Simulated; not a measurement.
# Sb2Ru2Ho, LDA with spin-orbit coupling: a self-consistent calculation at fixed positions

Program: an electronic-structure code (development build), plane waves with its own PAW datasets. The cell is a known structure type with other elements put in, at an estimated volume. It was generated, and needn't be a real material.

## Input

Lengths are in Å, energies in eV and positions fractional. Keys for the starting density, mixing and convergence are left out.

```yaml
crystal:
  lattice:
    - [0.0, 4.26804744, 0.0]
    - [4.26804744, 0.0, 0.0]
    - [2.13402322, 2.13402322, -4.91211057]
  atoms:
    - { symbol: Sb, position: [0.375, 0.375, 0.25] }
    - { symbol: Sb, position: [0.625, 0.625, 0.75] }
    - { symbol: Ru, position: [0.75, 0.25, 0.5], spin: 2, spin_axis: [0.37016, 0.37016, -0.85204] }
    - { symbol: Ru, position: [0.25, 0.75, 0.5], spin: 2, spin_axis: [0.37016, 0.37016, -0.85204] }
    - { symbol: Ho, position: [0.0, 0.0, 0.0], spin: 4, spin_axis: [0.37016, 0.37016, -0.85204] }
kpoints:
  mp_grid: { grid: [5, 5, 4], shift: [0.0, 0.0, 0.0] }
magnetization:
  noncollinear: true
  spin_orbit: true
scf:
  occupations: { method: fermi_dirac }
hamiltonian:
  pseudopotentials: { kind: paw_fr }
  xc: lda
basis:
  ecutwfc: 420
```

## Result

- Free energy: -35309.0645 eV per cell, -7061.8129 eV per atom (its zero depends on the PAW datasets)
- Energy extrapolated to zero smearing: -35308.9311 eV per cell
- Valence electrons: 83
- k-points at the start of the run: 33
- Spin: spinor wavefunctions
- Total spin moment of the cell: about (1.8, 1.8, -2.3) μB

Electrons near each atom are the smooth valence density's integral over a sphere (radii in Å: Sb 1.40, Ru 1.40, Ho 1.40). The spheres may overlap, only waves up to 11 Å⁻¹ are summed, and the values aren't ionic charges. The spin moments are the program's own, under a smooth weight round each atom that overlaps its neighbours', so an atom can show some of a neighbour's spin and they needn't add up to the total.

| Atom | Electrons | Spin moment (x, y, z), μB |
|---|---|---|
| Sb 1 | 13.91 | 0.00, 0.00, 0.00 |
| Sb 2 | 13.91 | 0.00, 0.00, 0.00 |
| Ru 3 | 15.65 | 0.00, 0.00, 0.00 |
| Ru 4 | 15.65 | 0.00, 0.00, 0.00 |
| Ho 5 | 18.93 | 1.72, 1.72, -2.21 |

Long-wave Fourier components of the smooth valence density, as its integral over the cell times exp(-iG·r), in electrons:

| h k l | d, Å | Re | Im |
|---|---|---|---|
| 0 0 1 | 4.912 | -9.02 | 0.00 |
| 0 1 0 | 3.915 | 0.66 | 0.00 |
| 1 0 0 | 3.915 | 0.66 | 0.00 |
| 0 1 1 | 3.915 | 0.66 | 0.00 |
| 1 0 1 | 3.915 | 0.66 | 0.00 |
| 1 -1 0 | 3.018 | 11.8 | 0.00 |
| 1 1 1 | 3.018 | 11.8 | 0.00 |
| 0 1 -1 | 2.598 | 23.2 | 0.00 |
| 1 0 -1 | 2.598 | 23.2 | 0.00 |
| 0 1 2 | 2.598 | 23.2 | 0.00 |
| 1 0 2 | 2.598 | 23.2 | 0.00 |
| 1 1 0 | 2.571 | 28.5 | 0.00 |
| 1 -1 1 | 2.571 | 28.5 | 0.00 |
| 1 -1 -1 | 2.571 | 28.5 | 0.00 |

This state isn't known to be the ground state. An open f shell has many self-consistent states, and a run often ends in a higher one.
